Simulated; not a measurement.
# Co3S2Ge2, r2SCAN: a self-consistent calculation at fixed positions

Program: an electronic-structure code (development build), plane waves with its own PAW datasets. The cell is a known structure type with other elements put in, at an estimated volume. It was generated, and needn't be a real material.

## Input

Lengths are in Å, energies in eV and positions fractional. Keys for the starting density, mixing and convergence are left out.

```yaml
crystal:
  lattice:
    - [2.52391565, 4.37154632, 0.0]
    - [-2.52391565, 4.37154632, 0.0]
    - [0.0, -2.91436092, 4.12295187]
  atoms:
    - { symbol: Co, position: [0.0, 0.0, 0.5], spin: 3.0 }
    - { symbol: Co, position: [0.5, 0.0, 0.5], spin: 3.0 }
    - { symbol: Co, position: [0.0, 0.5, 0.5], spin: 3.0 }
    - { symbol: S, position: [0.283, 0.283, 0.849] }
    - { symbol: S, position: [0.717, 0.717, 0.151] }
    - { symbol: Ge, position: [0.5, 0.5, 0.5] }
    - { symbol: Ge, position: [0.0, 0.0, 0.0] }
kpoints:
  mp_grid: { grid: [5, 5, 5], shift: [0.0, 0.0, 0.0] }
magnetization:
  spin_polarized: true
scf:
  occupations: { method: fermi_dirac }
hamiltonian:
  pseudopotentials: { kind: paw }
  xc: r2scan
basis:
  ecutwfc: 500
```

## Result

- Free energy: -25813.0111 eV per cell, -3687.5730 eV per atom (its zero depends on the PAW datasets)
- Energy extrapolated to zero smearing: -25812.9730 eV per cell
- Valence electrons: 91
- k-points at the start of the run: 19
- Spin: collinear
- Total spin moment of the cell: about 1.0 μB

Electrons near each atom are the smooth valence density's integral over a sphere (radii in Å: Co 1.39, S 1.32, Ge 1.40). The spheres may overlap, only waves up to 11 Å⁻¹ are summed, and the values aren't ionic charges. The spin moments are the program's own, from other spheres that don't overlap.

| Atom | Electrons | Spin moment, μB |
|---|---|---|
| Co 1 | 17.74 | 0.37 |
| Co 2 | 17.74 | 0.37 |
| Co 3 | 17.74 | 0.37 |
| S 4 | 6.02 | 0.00 |
| S 5 | 6.02 | 0.00 |
| Ge 6 | 13.02 | -0.01 |
| Ge 7 | 12.96 | -0.02 |

Long-wave Fourier components of the smooth valence density, as its integral over the cell times exp(-iG·r), in electrons:

| h k l | d, Å | Re | Im |
|---|---|---|---|
| 0 0 1 | 4.123 | -38.7 | 0.00 |
| 1 0 0 | 4.122 | 12.8 | 0.00 |
| 0 1 0 | 4.122 | 12.8 | 0.00 |
| 1 1 -1 | 4.122 | 12.8 | 0.00 |
| 1 0 -1 | 3.570 | 1.32 | 0.00 |
| 0 1 -1 | 3.570 | 1.32 | 0.00 |
| 1 1 0 | 3.570 | 1.32 | 0.00 |
| 0 1 1 | 2.525 | 8.32 | 0.00 |
| 1 0 1 | 2.525 | 8.32 | 0.00 |
| 1 1 -2 | 2.525 | 8.32 | 0.00 |
| 2 1 -1 | 2.524 | 9.45 | 0.00 |
| 1 -1 0 | 2.524 | 9.45 | 0.00 |
| 1 2 -1 | 2.524 | 9.45 | 0.00 |
| 0 1 -2 | 2.153 | 8.11 | 0.00 |

This state isn't known to be the ground state.
